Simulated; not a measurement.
# Ce6C3B2Cl3, PBE: a self-consistent calculation at fixed positions

Program: an electronic-structure code (development build), plane waves with its own PAW datasets. The cell is a known structure type with other elements put in, then strained and with its atoms displaced. It was generated, and needn't be a real material.

## Input

Lengths are in Å, energies in eV and positions fractional. Keys for the starting density, mixing and convergence are left out.

```yaml
crystal:
  lattice:
    - [8.160233, 0.257983, -0.000329]
    - [0.114836, 3.657583, -0.166882]
    - [-3.715221, -0.528875, 9.20711]
  atoms:
    - { symbol: Ce, position: [0.368779, 0.494539, 0.218957] }
    - { symbol: Ce, position: [0.627501, 0.501331, 0.779238] }
    - { symbol: Ce, position: [0.28169, 0.998011, 0.482658] }
    - { symbol: Ce, position: [0.713508, 0.999117, 0.518861] }
    - { symbol: C, position: [0.501734, 0.492482, 0.495456] }
    - { symbol: B, position: [0.096144, 0.998324, 0.065125] }
    - { symbol: B, position: [0.910245, 0.990819, 0.937994] }
    - { symbol: Cl, position: [0.648007, 0.003736, 0.189153] }
    - { symbol: Cl, position: [0.351066, 0.00354, 0.814975] }
    - { symbol: Cl, position: [0.002243, 0.500967, 0.503861] }
    - { symbol: Ce, position: [0.9446, 0.489639, 0.162307] }
    - { symbol: Ce, position: [0.05534, 0.502152, 0.837697] }
    - { symbol: C, position: [0.16608, 0.004118, 0.224859] }
    - { symbol: C, position: [0.831905, 0.999654, 0.772499] }
kpoints:
  mp_grid: { grid: [3, 5, 2], shift: [0.5, 0.5, 0.5] }
magnetization:
  spin_polarized: false
scf:
  occupations: { method: fermi_dirac }
  lower_state_search: "off"
hamiltonian:
  pseudopotentials: { kind: paw }
  xc: pbe
basis:
  ecutwfc: 420
```

## Result

- Free energy: -43769.2755 eV per cell, -3126.3768 eV per atom (its zero depends on the PAW datasets)
- Energy extrapolated to zero smearing: -43768.7757 eV per cell
- Valence electrons: 111
- k-points at the start of the run: 15
- Spin: not polarised

Electrons near each atom are the smooth valence density's integral over a sphere (radii in Å: Ce 1.40, C 1.06, B 1.15, Cl 1.28). The spheres may overlap, only waves up to 11 Å⁻¹ are summed, and the values aren't ionic charges.

| Atom | Electrons |
|---|---|
| Ce 1 | 9.50 |
| Ce 2 | 9.48 |
| Ce 3 | 9.50 |
| Ce 4 | 9.54 |
| C 5 | 3.73 |
| B 6 | 3.67 |
| B 7 | 3.56 |
| Cl 8 | 6.25 |
| Cl 9 | 6.25 |
| Cl 10 | 6.27 |
| Ce 11 | 9.52 |
| Ce 12 | 9.52 |
| C 13 | 4.13 |
| C 14 | 4.07 |

Long-wave Fourier components of the smooth valence density, as its integral over the cell times exp(-iG·r), in electrons:

| h k l | d, Å | Re | Im |
|---|---|---|---|
| 0 0 1 | 9.179 | -5.09 | 0.07 |
| 1 0 0 | 7.566 | 4.08 | -0.36 |
| 1 0 -1 | 7.323 | 20.2 | -0.27 |
| 1 0 1 | 4.998 | 1.48 | -0.17 |
| 1 0 -2 | 4.791 | -0.84 | 0.22 |
| 0 0 2 | 4.589 | -8.23 | -0.35 |
| 2 0 -1 | 4.070 | 3.58 | 0.42 |
| 2 0 0 | 3.783 | 0.88 | -0.69 |
| 2 0 -2 | 3.662 | -1.62 | -0.41 |
| 0 1 0 | 3.641 | -1.05 | -0.62 |
| 0 1 -1 | 3.494 | -4.44 | -0.09 |
| 1 0 2 | 3.403 | 9.16 | -0.60 |
| 1 1 -1 | 3.393 | -3.18 | -0.01 |
| 1 1 0 | 3.313 | -5.75 | 0.17 |

This state isn't known to be the ground state.
